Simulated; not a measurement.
# Ru2Cl4, PBEsol with spin-orbit coupling: a self-consistent calculation at fixed positions

Program: an electronic-structure code (development build), plane waves with its own PAW datasets. The cell is a known structure type with other elements put in, at an estimated volume. It was generated, and needn't be a real material.

## Input

Lengths are in Å, energies in eV and positions fractional. Keys for the starting density, mixing and convergence are left out.

```yaml
crystal:
  lattice:
    - [-3.287051, 3.287051, 2.800606]
    - [3.287051, -3.287051, 2.800606]
    - [3.287051, 3.287051, -2.800606]
  atoms:
    - { symbol: Ru, position: [0.25, 0.25, 0.0] }
    - { symbol: Ru, position: [0.75, 0.75, 0.0] }
    - { symbol: Cl, position: [0.6692, 0.1692, 0.8384] }
    - { symbol: Cl, position: [0.1692, 0.3308, 0.5] }
    - { symbol: Cl, position: [0.3308, 0.8308, 0.1616] }
    - { symbol: Cl, position: [0.8308, 0.6692, 0.5] }
kpoints:
  mp_grid: { grid: [4, 4, 4], shift: [0.0, 0.0, 0.0] }
magnetization:
  noncollinear: true
  spin_orbit: true
scf:
  occupations: { method: fermi_dirac, width: 0.1239 }
hamiltonian:
  pseudopotentials: { kind: paw_fr }
  xc: pbesol
basis:
  ecutwfc: 420
```

## Result

- Free energy: -15876.2927 eV per cell, -2646.0488 eV per atom (its zero depends on the PAW datasets)
- Energy extrapolated to zero smearing: -15876.0547 eV per cell
- Valence electrons: 60
- k-points at the start of the run: 64 (the crystal's symmetry wasn't imposed)
- Spin: spinor wavefunctions, with every site's spin moment under 0.01 μB

Electrons near each atom are the smooth valence density's integral over a sphere (radii in Å: Ru 1.40, Cl 1.28). The spheres may overlap, only waves up to 11 Å⁻¹ are summed, and the values aren't ionic charges.

| Atom | Electrons |
|---|---|
| Ru 1 | 14.55 |
| Ru 2 | 14.55 |
| Cl 3 | 6.07 |
| Cl 4 | 6.07 |
| Cl 5 | 6.07 |
| Cl 6 | 6.07 |

Long-wave Fourier components of the smooth valence density, as its integral over the cell times exp(-iG·r), in electrons:

| h k l | d, Å | Re | Im |
|---|---|---|---|
| 0 0 1 | 4.649 | 20.2 | 0.00 |
| 1 -1 0 | 4.649 | 20.2 | 0.00 |
| 1 -1 1 | 3.287 | 12.4 | 0.00 |
| 1 -1 -1 | 3.287 | 12.4 | 0.00 |
| 1 1 -1 | 2.801 | -5.46 | 0.00 |
| 0 1 -2 | 2.603 | -8.00 | 0.00 |
| 1 0 1 | 2.603 | -8.00 | 0.00 |
| 1 -2 1 | 2.603 | 8.00 | 0.00 |
| 0 1 1 | 2.603 | 8.00 | 0.00 |
| 1 0 -2 | 2.603 | 8.00 | 0.00 |
| 1 -2 0 | 2.603 | -8.00 | 0.00 |
| 2 -1 0 | 2.603 | 8.00 | 0.00 |
| 2 -1 -1 | 2.603 | -8.00 | 0.00 |
| 0 2 -1 | 2.399 | -17.2 | 0.00 |

A later search on this cell and these settings reached a state 55 meV per atom lower, so the state above isn't the ground state.
